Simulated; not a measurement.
# AgCrSe2, a composed functional: a self-consistent calculation at fixed positions

Program: an electronic-structure code (development build), plane waves with its own PAW datasets. The cell matches entry 1534300 of the Crystallography Open Database, at 0.961 times its volume per atom.

## Input

Lengths are in Å, energies in eV and positions fractional. Keys for the starting density, mixing and convergence are left out.

```yaml
crystal:
  lattice:
    - [1.8166097, 1.04881828, 6.98291544]
    - [-1.8166097, 1.04881828, 6.98291544]
    - [0.0, -2.09763655, 6.98291544]
  atoms:
    - { symbol: Ag, position: [0.148, 0.148, 0.148] }
    - { symbol: Cr, position: [0.0, 0.0, 0.0] }
    - { symbol: Se, position: [0.264, 0.264, 0.264] }
    - { symbol: Se, position: [0.725, 0.725, 0.725] }
kpoints:
  mp_grid: { grid: [6, 6, 6], shift: [0.5, 0.5, 0.5] }
magnetization:
  spin_polarized: false
scf:
  occupations: { method: gaussian, width: 0.0144 }
  lower_state_search: "off"
hamiltonian:
  pseudopotentials: { kind: paw }
  xc: { exchange: { pbe: 0.74, slater: 0.26 }, correlation: lyp }
basis:
  ecutwfc: 420
```

## Result

- Free energy: -21770.1549 eV per cell, -5442.5387 eV per atom (its zero depends on the PAW datasets)
- Energy extrapolated to zero smearing: -21770.1541 eV per cell
- Valence electrons: 65
- k-points at the start of the run: 28
- Spin: not polarised

Electrons near each atom are the smooth valence density's integral over a sphere (radii in Å: Ag 1.40, Cr 1.40, Se 1.40). The spheres may overlap, only waves up to 11 Å⁻¹ are summed, and the values aren't ionic charges.

| Atom | Electrons |
|---|---|
| Ag 1 | 18.03 |
| Cr 2 | 13.53 |
| Se 3 | 15.12 |
| Se 4 | 15.24 |

Long-wave Fourier components of the smooth valence density, as its integral over the cell times exp(-iG·r), in electrons:

| h k l | d, Å | Re | Im |
|---|---|---|---|
| 1 1 1 | 6.983 | 6.97 | -4.87 |
| 2 2 2 | 3.491 | 3.60 | 5.35 |
| 0 0 1 | 3.112 | 14.6 | -10.4 |
| 0 1 0 | 3.112 | 14.6 | -10.4 |
| 1 0 0 | 3.112 | 14.6 | -10.4 |
| 0 1 1 | 3.013 | -15.3 | -13.6 |
| 1 0 1 | 3.013 | -15.3 | -13.6 |
| 1 1 0 | 3.013 | -15.3 | -13.6 |
| 1 1 2 | 2.697 | 16.6 | 8.81 |
| 1 2 1 | 2.697 | 16.6 | 8.81 |
| 2 1 1 | 2.697 | 16.6 | 8.81 |
| 2 2 1 | 2.516 | -3.33 | 8.99 |
| 1 2 2 | 2.516 | -3.33 | 8.99 |
| 2 1 2 | 2.516 | -3.33 | 8.99 |

This state isn't known to be the ground state.
